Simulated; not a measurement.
# CsOs3GeNi2S4, PBE: a self-consistent calculation at fixed positions

Program: an electronic-structure code (development build), plane waves with its own PAW datasets. The cell is a stack of two films. It was generated, and needn't be a real material.

## Input

Lengths are in Å, energies in eV and positions fractional. Keys for the starting density, mixing and convergence are left out.

```yaml
crystal:
  lattice:
    - [5.384947, 0.070228, -0.010891]
    - [-0.071565, -5.309374, -0.245862]
    - [-0.017155, 0.380022, 8.391437]
  atoms:
    - { symbol: Cs, position: [0.459183, 0.959853, 0.15843] }
    - { symbol: Os, position: [0.940941, 0.475268, 0.118508] }
    - { symbol: Os, position: [0.989436, 0.988674, 0.405635] }
    - { symbol: Os, position: [0.445749, 0.489636, 0.422264] }
    - { symbol: Ge, position: [0.953239, 0.484873, 0.3865] }
    - { symbol: Ni, position: [0.357577, 0.229793, 0.617848] }
    - { symbol: Ni, position: [0.871897, 0.727736, 0.610798] }
    - { symbol: S, position: [0.793791, 0.391298, 0.694212] }
    - { symbol: S, position: [0.063639, 0.711319, 0.895509] }
    - { symbol: S, position: [0.539615, 0.905448, 0.707719] }
    - { symbol: S, position: [0.231678, 0.195288, 0.920942] }
kpoints:
  mp_grid: { grid: [4, 4, 2], shift: [0.5, 0.5, 0.5] }
magnetization:
  spin_polarized: false
scf:
  occupations: { method: fermi_dirac }
  lower_state_search: "off"
hamiltonian:
  pseudopotentials: { kind: paw }
  xc: pbe
basis:
  ecutwfc: 420
```

## Result

- Free energy: -59393.9798 eV per cell, -5399.4527 eV per atom (its zero depends on the PAW datasets)
- Energy extrapolated to zero smearing: -59393.7167 eV per cell
- Valence electrons: 131
- k-points at the start of the run: 16
- Spin: not polarised

Electrons near each atom are the smooth valence density's integral over a sphere (radii in Å: Cs 1.40, Os 1.40, Ge 1.40, Ni 1.38, S 1.32). The spheres may overlap, only waves up to 11 Å⁻¹ are summed, and the values aren't ionic charges.

| Atom | Electrons |
|---|---|
| Cs 1 | 6.75 |
| Os 2 | 14.59 |
| Os 3 | 14.46 |
| Os 4 | 14.46 |
| Ge 5 | 13.49 |
| Ni 6 | 17.66 |
| Ni 7 | 18.29 |
| S 8 | 5.31 |
| S 9 | 5.12 |
| S 10 | 5.25 |
| S 11 | 5.10 |

Long-wave Fourier components of the smooth valence density, as its integral over the cell times exp(-iG·r), in electrons:

| h k l | d, Å | Re | Im |
|---|---|---|---|
| 0 0 1 | 8.365 | -40.4 | -1.43 |
| 1 0 0 | 5.383 | 21.4 | 1.37 |
| 0 1 0 | 5.291 | -18.6 | -1.80 |
| 0 1 -1 | 4.669 | 4.80 | -10.9 |
| 1 0 -1 | 4.539 | -1.59 | 8.83 |
| 1 0 1 | 4.515 | 2.03 | -15.3 |
| 0 1 1 | 4.298 | 3.36 | 10.2 |
| 0 0 2 | 4.182 | 12.5 | -12.4 |
| 1 -1 0 | 3.825 | 11.5 | -27.1 |
| 1 1 0 | 3.724 | -31.4 | 8.24 |
| 1 -1 1 | 3.563 | -17.1 | 26.1 |
| 1 1 -1 | 3.492 | 11.2 | -2.76 |
| 0 1 -2 | 3.438 | -4.92 | 1.53 |
| 1 -1 -1 | 3.400 | -43.9 | -3.34 |

This state isn't known to be the ground state.
